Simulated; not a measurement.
# Se2O6Pb2, PBE: a self-consistent calculation at fixed positions

Program: an electronic-structure code (development build), plane waves with its own PAW datasets. The cell is strained, with displaced atoms. It was generated, and needn't be a real material.

## Input

Lengths are in Å, energies in eV and positions fractional. Keys for the starting density, mixing and convergence are left out.

```yaml
crystal:
  lattice:
    - [5.290327, -0.047236, 4.33105]
    - [-0.01814, 5.534443, -0.039755]
    - [-1.740124, -0.024362, 4.264141]
  atoms:
    - { symbol: Se, position: [0.337355, 0.744388, 0.578056] }
    - { symbol: Se, position: [0.662022, 0.256844, 0.401923] }
    - { symbol: O, position: [0.826908, 0.029223, 0.306753] }
    - { symbol: O, position: [0.176869, 0.529006, 0.693487] }
    - { symbol: O, position: [0.171069, 0.974944, 0.703859] }
    - { symbol: O, position: [0.820703, 0.469841, 0.309358] }
    - { symbol: Pb, position: [0.198659, 0.241504, 0.145823] }
    - { symbol: Pb, position: [0.808344, 0.747285, 0.859897] }
    - { symbol: O, position: [0.614851, 0.250631, 0.812115] }
    - { symbol: O, position: [0.377028, 0.754989, 0.18478] }
kpoints:
  mp_grid: { grid: [3, 3, 4], shift: [0.0, 0.5, 0.5] }
magnetization:
  spin_polarized: true
scf:
  occupations: { method: fermi_dirac }
hamiltonian:
  pseudopotentials: { kind: paw }
  xc: pbe
basis:
  ecutwfc: 420
```

## Result

- Free energy: -38149.9743 eV per cell, -3814.9974 eV per atom (its zero depends on the PAW datasets)
- Energy extrapolated to zero smearing: -38149.9743 eV per cell
- Valence electrons: 96
- k-points at the start of the run: 18
- Spin: collinear, with every site's spin moment under 0.01 μB

Electrons near each atom are the smooth valence density's integral over a sphere (radii in Å: Se 1.40, O 0.95, Pb 1.40). The spheres may overlap, only waves up to 11 Å⁻¹ are summed, and the values aren't ionic charges.

| Atom | Electrons |
|---|---|
| Se 1 | 17.10 |
| Se 2 | 17.17 |
| O 3 | 5.77 |
| O 4 | 5.86 |
| O 5 | 5.74 |
| O 6 | 5.91 |
| Pb 7 | 11.70 |
| Pb 8 | 11.69 |
| O 9 | 5.60 |
| O 10 | 5.65 |

Long-wave Fourier components of the smooth valence density, as its integral over the cell times exp(-iG·r), in electrons:

| h k l | d, Å | Re | Im |
|---|---|---|---|
| 1 0 0 | 6.534 | -5.14 | -0.35 |
| 0 1 0 | 5.534 | -0.46 | -0.18 |
| 0 0 1 | 4.402 | -12.3 | -1.37 |
| 1 0 1 | 4.280 | 17.0 | 1.31 |
| 1 -1 0 | 4.247 | -12.7 | -1.44 |
| 1 1 0 | 4.199 | 14.4 | -0.29 |
| 0 1 -1 | 3.457 | 20.9 | 0.13 |
| 0 1 1 | 3.433 | -18.1 | -0.76 |
| 1 -1 1 | 3.409 | 29.6 | -0.31 |
| 1 1 1 | 3.363 | -31.4 | -0.86 |
| 2 0 0 | 3.267 | -32.7 | 0.38 |
| 1 0 -1 | 3.236 | -0.34 | -0.51 |
| 2 0 1 | 3.095 | 9.25 | 1.20 |
| 2 -1 0 | 2.828 | 33.9 | -0.05 |

This state isn't known to be the ground state.
